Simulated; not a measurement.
# Sr4Pd4Al2, PBE: a self-consistent calculation at fixed positions

Program: an electronic-structure code (development build), plane waves with its own PAW datasets. The cell is strained, with displaced atoms. It was generated, and needn't be a real material.

## Input

Lengths are in Å, energies in eV and positions fractional. Keys for the starting density, mixing and convergence are left out.

```yaml
crystal:
  lattice:
    - [-5.052342, -0.021236, 3.014206]
    - [5.008782, 0.004613, 2.939143]
    - [-0.002442, 7.759222, 2.955245]
  atoms:
    - { symbol: Sr, position: [0.283419, 0.633029, 0.103959] }
    - { symbol: Sr, position: [0.737946, 0.400847, 0.903144] }
    - { symbol: Sr, position: [0.391502, 0.593451, 0.578785] }
    - { symbol: Sr, position: [0.172381, 0.981351, 0.414397] }
    - { symbol: Pd, position: [0.725132, 0.039727, 0.253489] }
    - { symbol: Pd, position: [0.306537, 0.978085, 0.748148] }
    - { symbol: Pd, position: [0.817645, 0.953364, 0.753761] }
    - { symbol: Pd, position: [0.763202, 0.580424, 0.246184] }
    - { symbol: Al, position: [0.959571, 0.956242, 0.033742] }
    - { symbol: Al, position: [0.740832, 0.226967, 0.504558] }
kpoints:
  mp_grid: { grid: [4, 4, 3], shift: [0.5, 0.5, 0.0] }
magnetization:
  spin_polarized: false
scf:
  occupations: { method: fermi_dirac }
  lower_state_search: "off"
hamiltonian:
  pseudopotentials: { kind: paw }
  xc: pbe
basis:
  ecutwfc: 420
```

## Result

- Free energy: -43148.6347 eV per cell, -4314.8635 eV per atom (its zero depends on the PAW datasets)
- Energy extrapolated to zero smearing: -43148.5481 eV per cell
- Valence electrons: 118
- k-points at the start of the run: 24
- Spin: not polarised

Electrons near each atom are the smooth valence density's integral over a sphere (radii in Å: Sr 1.40, Pd 1.40, Al 1.40). The spheres may overlap, only waves up to 11 Å⁻¹ are summed, and the values aren't ionic charges.

| Atom | Electrons |
|---|---|
| Sr 1 | 8.11 |
| Sr 2 | 8.09 |
| Sr 3 | 8.14 |
| Sr 4 | 8.13 |
| Pd 5 | 17.46 |
| Pd 6 | 17.34 |
| Pd 7 | 17.32 |
| Pd 8 | 17.50 |
| Al 9 | 2.60 |
| Al 10 | 2.23 |

Long-wave Fourier components of the smooth valence density, as its integral over the cell times exp(-iG·r), in electrons:

| h k l | d, Å | Re | Im |
|---|---|---|---|
| 0 0 1 | 7.767 | -0.91 | -1.05 |
| 1 -1 0 | 5.030 | -0.16 | -1.89 |
| 1 0 0 | 4.905 | -2.81 | 21.4 |
| 1 0 1 | 4.883 | 23.7 | 6.88 |
| 0 1 0 | 4.840 | 23.6 | 14.8 |
| 0 1 1 | 4.834 | -7.11 | 20.1 |
| 1 -1 -1 | 4.232 | -8.42 | -3.19 |
| 1 -1 1 | 4.213 | -3.95 | 1.24 |
| 0 0 2 | 3.884 | -43.2 | -0.25 |
| 1 0 -1 | 3.667 | -17.9 | 8.90 |
| 1 0 2 | 3.641 | -10.6 | -22.1 |
| 0 1 -1 | 3.634 | -8.02 | -20.2 |
| 0 1 2 | 3.626 | -19.1 | 1.68 |
| 1 -1 -2 | 3.082 | -15.9 | 0.95 |

This state isn't known to be the ground state.
